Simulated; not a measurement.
# CrCl2, HSE06: a self-consistent calculation at fixed positions

Program: an electronic-structure code (development build), plane waves with its own PAW datasets. The cell is a known structure type with other elements put in, at an estimated volume. It was generated, and needn't be a real material.

## Input

Lengths are in Å, energies in eV and positions fractional. Keys for the starting density, mixing and convergence are left out.

```yaml
crystal:
  lattice:
    - [3.540332, 0.0, 0.0]
    - [-1.770166, 3.066021, 0.0]
    - [0.0, 0.0, 5.840902]
  atoms:
    - { symbol: Cr, position: [0.0, 0.0, 0.0], spin: 3.0 }
    - { symbol: Cl, position: [0.33333, 0.66667, 0.25] }
    - { symbol: Cl, position: [0.66667, 0.33333, 0.75] }
kpoints:
  mp_grid: { grid: [6, 6, 3], shift: [0, 0, 0] }
magnetization:
  spin_polarized: true
scf:
  occupations: { method: fermi_dirac }
hamiltonian:
  pseudopotentials: { kind: paw }
  xc: hse06
basis:
  ecutwfc: 420
```

## Result

- Free energy: -5540.8622 eV per cell, -1846.9541 eV per atom (its zero depends on the PAW datasets)
- Energy extrapolated to zero smearing: -5540.8622 eV per cell
- Valence electrons: 28
- k-points at the start of the run: 17
- Spin: collinear
- Total spin moment of the cell: about 4.0 μB

Electrons near each atom are the smooth valence density's integral over a sphere (radii in Å: Cr 1.40, Cl 1.28). The spheres may overlap, only waves up to 11 Å⁻¹ are summed, and the values aren't ionic charges. The spin moments are the program's own, from other spheres that don't overlap.

| Atom | Electrons | Spin moment, μB |
|---|---|---|
| Cr 1 | 12.96 | 3.53 |
| Cl 2 | 6.29 | 0.03 |
| Cl 3 | 6.29 | 0.03 |

Long-wave Fourier components of the smooth valence density, as the integral over the cell of the density times exp(-iG·r), in electrons:

| h k l | d, Å | Re | Im |
|---|---|---|---|
| 0 0 1 | 5.841 | 12.2 | 0.00 |
| 0 1 0 | 3.066 | 5.84 | 0.00 |
| 1 0 0 | 3.066 | 5.85 | 0.00 |
| 1 -1 0 | 3.066 | 5.84 | 0.00 |
| 0 0 2 | 2.921 | 2.47 | 0.00 |
| 0 1 1 | 2.715 | 13.9 | 0.00 |
| 0 1 -1 | 2.715 | 3.52 | 0.00 |
| 1 0 1 | 2.715 | 3.52 | 0.00 |
| 1 0 -1 | 2.715 | 14.0 | 0.00 |
| 1 -1 1 | 2.715 | 13.9 | 0.00 |
| 1 -1 -1 | 2.715 | 3.52 | 0.00 |
| 0 1 2 | 2.115 | 8.85 | 0.00 |
| 0 1 -2 | 2.115 | 8.74 | 0.00 |
| 1 0 2 | 2.115 | 8.64 | 0.00 |

This state isn't known to be the ground state.
